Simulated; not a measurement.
# Ga4, a composed functional: a self-consistent calculation at fixed positions

Program: an electronic-structure code (development build), plane waves with its own PAW datasets. The cell matches entry 9008085 of the Crystallography Open Database, at 0.963 times its volume per atom.

## Input

Lengths are in Å, energies in eV and positions fractional. Keys for the starting density, mixing and convergence are left out.

```yaml
crystal:
  lattice:
    - [2.23342342, 3.78294425, 0.0]
    - [2.23342342, -3.78294425, 0.0]
    - [0.0, 0.0, -4.46783443]
  atoms:
    - { symbol: Ga, position: [0.1549, 0.8451, 0.919] }
    - { symbol: Ga, position: [0.3451, 0.6549, 0.419] }
    - { symbol: Ga, position: [0.8451, 0.1549, 0.081] }
    - { symbol: Ga, position: [0.6549, 0.3451, 0.581] }
kpoints:
  mp_grid: { grid: [5, 5, 4], shift: [0.5, 0.5, 0.5] }
magnetization:
  spin_polarized: false
scf:
  occupations: { method: fermi_dirac }
  lower_state_search: "off"
hamiltonian:
  pseudopotentials: { kind: paw }
  xc: { exchange: r2scan, correlation: pbesol }
basis:
  ecutwfc: 500
```

## Result

- Free energy: -15181.6078 eV per cell, -3795.4019 eV per atom (its zero depends on the PAW datasets)
- Energy extrapolated to zero smearing: -15181.5991 eV per cell
- Valence electrons: 52
- k-points at the start of the run: 18
- Spin: not polarised

Electrons near each atom are the smooth valence density's integral over a sphere (radii in Å: Ga 1.40). The spheres may overlap, only waves up to 11 Å⁻¹ are summed, and the values aren't ionic charges.

| Atom | Electrons |
|---|---|
| Ga 1 | 12.12 |
| Ga 2 | 12.12 |
| Ga 3 | 12.12 |
| Ga 4 | 12.12 |

Long-wave Fourier components of the smooth valence density, as its integral over the cell times exp(-iG·r), in electrons:

| h k l | d, Å | Re | Im |
|---|---|---|---|
| 1 -1 0 | 3.783 | -14.8 | 0.00 |
| 0 1 1 | 2.915 | 17.6 | 0.00 |
| 0 1 -1 | 2.915 | 17.6 | 0.00 |
| 1 0 1 | 2.915 | 17.6 | 0.00 |
| 1 0 -1 | 2.915 | 17.6 | 0.00 |
| 1 -1 1 | 2.887 | 16.1 | 0.00 |
| 1 -1 -1 | 2.887 | -16.1 | 0.00 |
| 0 0 2 | 2.234 | 15.9 | 0.00 |
| 1 1 0 | 2.233 | 30.2 | 0.00 |
| 1 -2 1 | 1.971 | -23.2 | 0.00 |
| 1 -2 -1 | 1.971 | -23.2 | 0.00 |
| 2 -1 1 | 1.971 | -23.2 | 0.00 |
| 2 -1 -1 | 1.971 | -23.2 | 0.00 |
| 0 1 2 | 1.932 | -18.9 | 0.00 |

This state isn't known to be the ground state.
